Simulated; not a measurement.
# InLu2Pd4, r2SCAN: a self-consistent calculation at fixed positions

Program: an electronic-structure code (development build), plane waves with its own PAW datasets. The cell is a crystal's, with a point defect. It was generated, and needn't be a real material.

## Input

Lengths are in Å, energies in eV and positions fractional. Keys for the starting density, mixing and convergence are left out.

```yaml
crystal:
  lattice:
    - [-6.825066, 3.098055, 3.137849]
    - [3.469232, 0.013739, 3.237509]
    - [3.509059, 3.317195, -0.026088]
  atoms:
    - { symbol: In, position: [0.251743, 0.759832, 0.744996] }
    - { symbol: Lu, position: [0.997836, 0.996477, 0.001762] }
    - { symbol: Lu, position: [0.505405, 0.502101, 0.489174] }
    - { symbol: Pd, position: [0.122722, 0.380755, 0.375783] }
    - { symbol: Pd, position: [0.628673, 0.885104, 0.870062] }
    - { symbol: Pd, position: [0.385866, 0.121292, 0.137804] }
    - { symbol: Pd, position: [0.882707, 0.641867, 0.624141] }
kpoints:
  mp_grid: { grid: [3, 5, 5], shift: [0.0, 0.0, 0.0] }
magnetization:
  spin_polarized: false
scf:
  occupations: { method: fermi_dirac }
  lower_state_search: "off"
hamiltonian:
  pseudopotentials: { kind: paw }
  xc: r2scan
basis:
  ecutwfc: 500
```

## Result

- Free energy: -63046.8644 eV per cell, -9006.6949 eV per atom (its zero depends on the PAW datasets)
- Energy extrapolated to zero smearing: -63046.8106 eV per cell
- Valence electrons: 135
- k-points at the start of the run: 38
- Spin: not polarised

Electrons near each atom are the smooth valence density's integral over a sphere (radii in Å: In 1.40, Lu 1.40, Pd 1.40). The spheres may overlap, only waves up to 11 Å⁻¹ are summed, and the values aren't ionic charges.

| Atom | Electrons |
|---|---|
| In 1 | 11.58 |
| Lu 2 | 22.91 |
| Lu 3 | 22.90 |
| Pd 4 | 17.33 |
| Pd 5 | 17.28 |
| Pd 6 | 17.33 |
| Pd 7 | 17.28 |

Long-wave Fourier components of the smooth valence density, as its integral over the cell times exp(-iG·r), in electrons:

| h k l | d, Å | Re | Im |
|---|---|---|---|
| 1 0 0 | 7.446 | 0.11 | -9.88 |
| 1 -1 -1 | 4.153 | -0.25 | 10.2 |
| 0 0 1 | 4.006 | -1.50 | 7.21 |
| 0 1 0 | 3.939 | 2.16 | 10.8 |
| 1 0 -1 | 3.881 | 29.6 | -1.12 |
| 0 1 1 | 3.836 | 28.4 | 1.63 |
| 1 -1 0 | 3.823 | 27.9 | -0.97 |
| 2 0 0 | 3.723 | 32.1 | -0.75 |
| 2 -1 -1 | 3.449 | -6.26 | -1.65 |
| 1 0 1 | 3.257 | -5.50 | 3.00 |
| 1 1 0 | 3.218 | -5.34 | 3.00 |
| 2 0 -1 | 3.064 | -0.78 | 11.1 |
| 2 -1 0 | 3.036 | 0.82 | 10.2 |
| 1 1 1 | 2.961 | -0.14 | 7.43 |

This state isn't known to be the ground state.
